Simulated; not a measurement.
# Tl2C, PBEsol: a self-consistent calculation at fixed positions

Program: an electronic-structure code (development build), plane waves with its own PAW datasets. The cell is a crystal's, with a point defect. It was generated, and needn't be a real material.

## Input

Lengths are in Å, energies in eV and positions fractional. Keys for the starting density, mixing and convergence are left out.

```yaml
crystal:
  lattice:
    - [3.910132, 0.0134, -3.892837]
    - [-0.008363, 3.87216, -0.021763]
    - [3.841113, -0.030126, 3.823818]
  atoms:
    - { symbol: Tl, position: [0.01743, 0.000474, 0.004093] }
    - { symbol: Tl, position: [0.495987, 0.970275, 0.513563] }
    - { symbol: C, position: [0.487771, 0.499627, 0.004741] }
kpoints:
  mp_grid: { grid: [3, 5, 4], shift: [0.0, 0.0, 0.5] }
magnetization:
  spin_polarized: false
scf:
  occupations: { method: fermi_dirac }
  lower_state_search: "off"
hamiltonian:
  pseudopotentials: { kind: paw }
  xc: pbesol
basis:
  ecutwfc: 420
```

## Result

- Free energy: -22831.1345 eV per cell, -7610.3782 eV per atom (its zero depends on the PAW datasets)
- Energy extrapolated to zero smearing: -22831.0831 eV per cell
- Valence electrons: 30
- k-points at the start of the run: 30
- Spin: not polarised

Electrons near each atom are the smooth valence density's integral over a sphere (radii in Å: Tl 1.40, C 1.06). The spheres may overlap, only waves up to 11 Å⁻¹ are summed, and the values aren't ionic charges.

| Atom | Electrons |
|---|---|
| Tl 1 | 11.10 |
| Tl 2 | 11.10 |
| C 3 | 2.95 |

Long-wave Fourier components of the smooth valence density, as its integral over the cell times exp(-iG·r), in electrons:

| h k l | d, Å | Re | Im |
|---|---|---|---|
| 1 0 0 | 5.517 | -3.55 | -1.66 |
| 0 0 1 | 5.420 | 3.52 | 0.51 |
| 1 0 1 | 3.875 | 14.3 | -1.80 |
| 0 1 0 | 3.872 | 14.2 | 1.56 |
| 1 0 -1 | 3.858 | 14.3 | -0.06 |
| 1 1 0 | 3.177 | 2.38 | -2.16 |
| 0 1 -1 | 3.167 | -2.01 | -1.85 |
| 1 -1 0 | 3.162 | 2.30 | 0.58 |
| 0 1 1 | 3.134 | -2.20 | -0.87 |
| 2 0 0 | 2.759 | 14.2 | -0.74 |
| 1 1 -1 | 2.748 | 14.1 | 1.50 |
| 1 -1 1 | 2.745 | 14.1 | -2.25 |
| 1 1 1 | 2.733 | 14.2 | 0.03 |
| 1 -1 -1 | 2.717 | 14.1 | -0.77 |

This state isn't known to be the ground state.
